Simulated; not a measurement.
# Au3Pr3Hg3, PBE: a self-consistent calculation at fixed positions

Program: an electronic-structure code (development build), plane waves with its own PAW datasets. The cell is a known structure type with other elements put in, then strained and with its atoms displaced. It was generated, and needn't be a real material.

## Input

Lengths are in Å, energies in eV and positions fractional. Keys for the starting density, mixing and convergence are left out.

```yaml
crystal:
  lattice:
    - [7.947997, -0.014281, -0.033758]
    - [-3.986366, 6.679413, -0.02706]
    - [-0.018392, -0.027642, 4.310668]
  atoms:
    - { symbol: Au, position: [0.332925, 0.663952, 0.99377] }
    - { symbol: Au, position: [0.670307, 0.339726, 0.000254] }
    - { symbol: Au, position: [0.998861, 0.998823, 0.492841] }
    - { symbol: Pr, position: [0.583722, 0.004983, 0.501829] }
    - { symbol: Pr, position: [0.412876, 0.421925, 0.493522] }
    - { symbol: Pr, position: [0.006633, 0.580406, 0.518175] }
    - { symbol: Hg, position: [0.244285, 0.001891, 0.011668] }
    - { symbol: Hg, position: [0.750806, 0.756234, 0.985828] }
    - { symbol: Hg, position: [0.001949, 0.250915, 0.005278] }
kpoints:
  mp_grid: { grid: [3, 3, 4], shift: [0.5, 0.0, 0.0] }
magnetization:
  spin_polarized: false
scf:
  occupations: { method: fermi_dirac }
  lower_state_search: "off"
hamiltonian:
  pseudopotentials: { kind: paw }
  xc: pbe
basis:
  ecutwfc: 420
```

## Result

- Free energy: -101695.7261 eV per cell, -11299.5251 eV per atom (its zero depends on the PAW datasets)
- Energy extrapolated to zero smearing: -101694.9683 eV per cell
- Valence electrons: 156
- k-points at the start of the run: 19
- Spin: not polarised

Electrons near each atom are the smooth valence density's integral over a sphere (radii in Å: Au 1.40, Pr 1.40, Hg 1.40). The spheres may overlap, only waves up to 11 Å⁻¹ are summed, and the values aren't ionic charges.

| Atom | Electrons |
|---|---|
| Au 1 | 17.88 |
| Au 2 | 17.85 |
| Au 3 | 17.85 |
| Pr 4 | 10.34 |
| Pr 5 | 10.35 |
| Pr 6 | 10.35 |
| Hg 7 | 18.60 |
| Hg 8 | 18.61 |
| Hg 9 | 18.62 |

Long-wave Fourier components of the smooth valence density, as its integral over the cell times exp(-iG·r), in electrons:

| h k l | d, Å | Re | Im |
|---|---|---|---|
| 1 -1 0 | 6.840 | 11.2 | 1.52 |
| 1 0 0 | 6.817 | 11.5 | -0.56 |
| 0 1 0 | 6.672 | 9.72 | -0.09 |
| 0 0 1 | 4.310 | 37.2 | 0.33 |
| 2 -1 0 | 3.974 | 18.3 | 14.7 |
| 1 -2 0 | 3.888 | 20.1 | -16.8 |
| 1 1 0 | 3.875 | 18.5 | -15.2 |
| 1 0 -1 | 3.666 | -4.78 | 0.69 |
| 1 -1 -1 | 3.648 | -5.49 | 0.61 |
| 1 -1 1 | 3.645 | -7.03 | -0.84 |
| 0 1 -1 | 3.642 | -4.93 | 2.22 |
| 1 0 1 | 3.620 | -8.78 | -0.10 |
| 0 1 1 | 3.599 | -10.4 | -2.27 |
| 2 -2 0 | 3.420 | -0.39 | 0.27 |

This state isn't known to be the ground state.
